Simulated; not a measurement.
# Sm3SeAl, HSE06: a self-consistent calculation at fixed positions

Program: an electronic-structure code (development build), plane waves with its own PAW datasets. The cell is a known structure type with other elements put in, at an estimated volume. It was generated, and needn't be a real material.

## Input

Lengths are in Å, energies in eV and positions fractional. Keys for the starting density, mixing and convergence are left out.

```yaml
crystal:
  lattice:
    - [4.978568, 0.0, 0.0]
    - [0.0, 4.978568, 0.0]
    - [0.0, 0.0, 4.978568]
  atoms:
    - { symbol: Sm, position: [0.5, 0.5, 0.0] }
    - { symbol: Sm, position: [0.0, 0.5, 0.5] }
    - { symbol: Sm, position: [0.5, 0.0, 0.5] }
    - { symbol: Se, position: [0.5, 0.5, 0.5] }
    - { symbol: Al, position: [0.0, 0.0, 0.0] }
kpoints:
  mp_grid: { grid: [2, 2, 2], shift: [0, 0, 0] }
magnetization:
  spin_polarized: false
scf:
  occupations: { method: gaussian, width: 0.1544 }
hamiltonian:
  pseudopotentials: { kind: paw }
  xc: hse06
basis:
  ecutwfc: 420
```

## Result

The hybrid ran on the mesh above. Its free energy and density were then corrected to a 4×4×4 mesh, by adding the change that a PBE run showed between the two meshes.

- Free energy: -30730.6751 eV per cell, -6146.1350 eV per atom (its zero depends on the PAW datasets)
- Valence electrons: 67
- Spin: not polarised

Electrons near each atom are the smooth valence density's integral over a sphere (radii in Å: Sm 1.40, Se 1.40, Al 1.40). The spheres may overlap, only waves up to 11 Å⁻¹ are summed, and the values aren't ionic charges.

| Atom | Electrons |
|---|---|
| Sm 1 | 14.03 |
| Sm 2 | 14.00 |
| Sm 3 | 14.00 |
| Se 4 | 16.14 |
| Al 5 | 1.83 |

Long-wave Fourier components of the smooth valence density, as its integral over the cell times exp(-iG·r), in electrons:

| h k l | d, Å | Re | Im |
|---|---|---|---|
| 0 0 1 | 4.979 | -24.4 | 0.00 |
| 0 1 0 | 4.979 | -24.4 | 0.00 |
| 1 0 0 | 4.979 | -24.4 | 0.00 |
| 0 1 1 | 3.520 | 2.94 | 0.00 |
| 0 1 -1 | 3.520 | 2.96 | 0.00 |
| 1 0 1 | 3.520 | 2.96 | 0.00 |
| 1 0 -1 | 3.520 | 2.94 | 0.00 |
| 1 1 0 | 3.520 | 2.99 | 0.00 |
| 1 -1 0 | 3.520 | 2.99 | 0.00 |
| 1 1 1 | 2.874 | 14.8 | 0.00 |
| 1 1 -1 | 2.874 | 14.8 | 0.00 |
| 1 -1 1 | 2.874 | 14.8 | 0.00 |
| 1 -1 -1 | 2.874 | 14.8 | 0.00 |
| 0 0 2 | 2.489 | 30.8 | 0.00 |

A later search on this cell and these settings reached a lower state, so the state above isn't the ground state.
